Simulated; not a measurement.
# LaFeSi3, r2SCAN with spin-orbit coupling: a self-consistent calculation at fixed positions

Program: an electronic-structure code (development build), plane waves with its own PAW datasets. The cell is a known structure type with other elements put in, then strained and with its atoms displaced. It was generated, and needn't be a real material.

## Input

Lengths are in Å, energies in eV and positions fractional. Keys for the starting density, mixing and convergence are left out.

```yaml
crystal:
  lattice:
    - [-0.009345, 4.322598, 0.020712]
    - [4.299868, -0.009345, -0.010734]
    - [2.157521, 2.132972, -4.869296]
  atoms:
    - { symbol: La, position: [0.028809, 0.010547, 0.005083] }
    - { symbol: Fe, position: [0.693878, 0.662676, 0.657214], spin: 4, spin_axis: [-0.00216, 0.99999, 0.00479] }
    - { symbol: Si, position: [0.438265, 0.430356, 0.101415] }
    - { symbol: Si, position: [0.735517, 0.256097, 0.474882] }
    - { symbol: Si, position: [0.265821, 0.711547, 0.487021] }
kpoints:
  mp_grid: { grid: [5, 5, 4], shift: [0.0, 0.5, 0.0] }
magnetization:
  noncollinear: true
  spin_orbit: true
scf:
  occupations: { method: methfessel_paxton, width: 0.1967 }
hamiltonian:
  pseudopotentials: { kind: paw_fr }
  xc: r2scan
basis:
  ecutwfc: 500
```

## Result

- Free energy: -12653.7927 eV per cell, -2530.7585 eV per atom (its zero depends on the PAW datasets)
- Energy extrapolated to zero smearing: -12653.7926 eV per cell
- Valence electrons: 39
- k-points at the start of the run: 100
- Spin: spinor wavefunctions
- Total spin moment of the cell: about (0.0, 0.7, 0.0) μB

Electrons near each atom are the smooth valence density's integral over a sphere (radii in Å: La 1.40, Fe 1.40, Si 1.40). The spheres may overlap, only waves up to 11 Å⁻¹ are summed, and the values aren't ionic charges. The spin moments are the program's own, under a smooth weight round each atom that overlaps its neighbours', so an atom can show some of a neighbour's spin and they needn't add up to the total.

| Atom | Electrons | Spin moment (x, y, z), μB |
|---|---|---|
| La 1 | 8.28 | 0.00, -0.03, 0.00 |
| Fe 2 | 16.30 | 0.00, 0.94, 0.01 |
| Si 3 | 3.48 | 0.00, -0.05, 0.00 |
| Si 4 | 3.37 | 0.00, -0.02, 0.00 |
| Si 5 | 3.39 | 0.00, -0.02, 0.00 |

Long-wave Fourier components of the smooth valence density, as its integral over the cell times exp(-iG·r), in electrons:

| h k l | d, Å | Re | Im |
|---|---|---|---|
| 0 0 1 | 4.874 | -3.39 | 9.40 |
| 1 0 0 | 3.966 | -0.88 | 10.6 |
| 0 1 1 | 3.941 | -1.28 | -12.1 |
| 1 0 1 | 3.937 | -3.46 | -11.4 |
| 0 1 0 | 3.927 | -3.28 | 9.97 |
| 1 -1 0 | 3.055 | 14.4 | -2.57 |
| 1 1 1 | 3.042 | 14.4 | -2.41 |
| 1 0 -1 | 2.609 | 12.9 | -3.40 |
| 1 -1 -1 | 2.601 | -2.66 | -7.61 |
| 0 1 2 | 2.599 | 12.8 | 1.57 |
| 0 1 -1 | 2.586 | 13.2 | -1.01 |
| 1 0 2 | 2.585 | 12.6 | -0.83 |
| 1 1 0 | 2.584 | -1.99 | -8.32 |
| 1 1 2 | 2.577 | -0.52 | 8.39 |

This state isn't known to be the ground state.
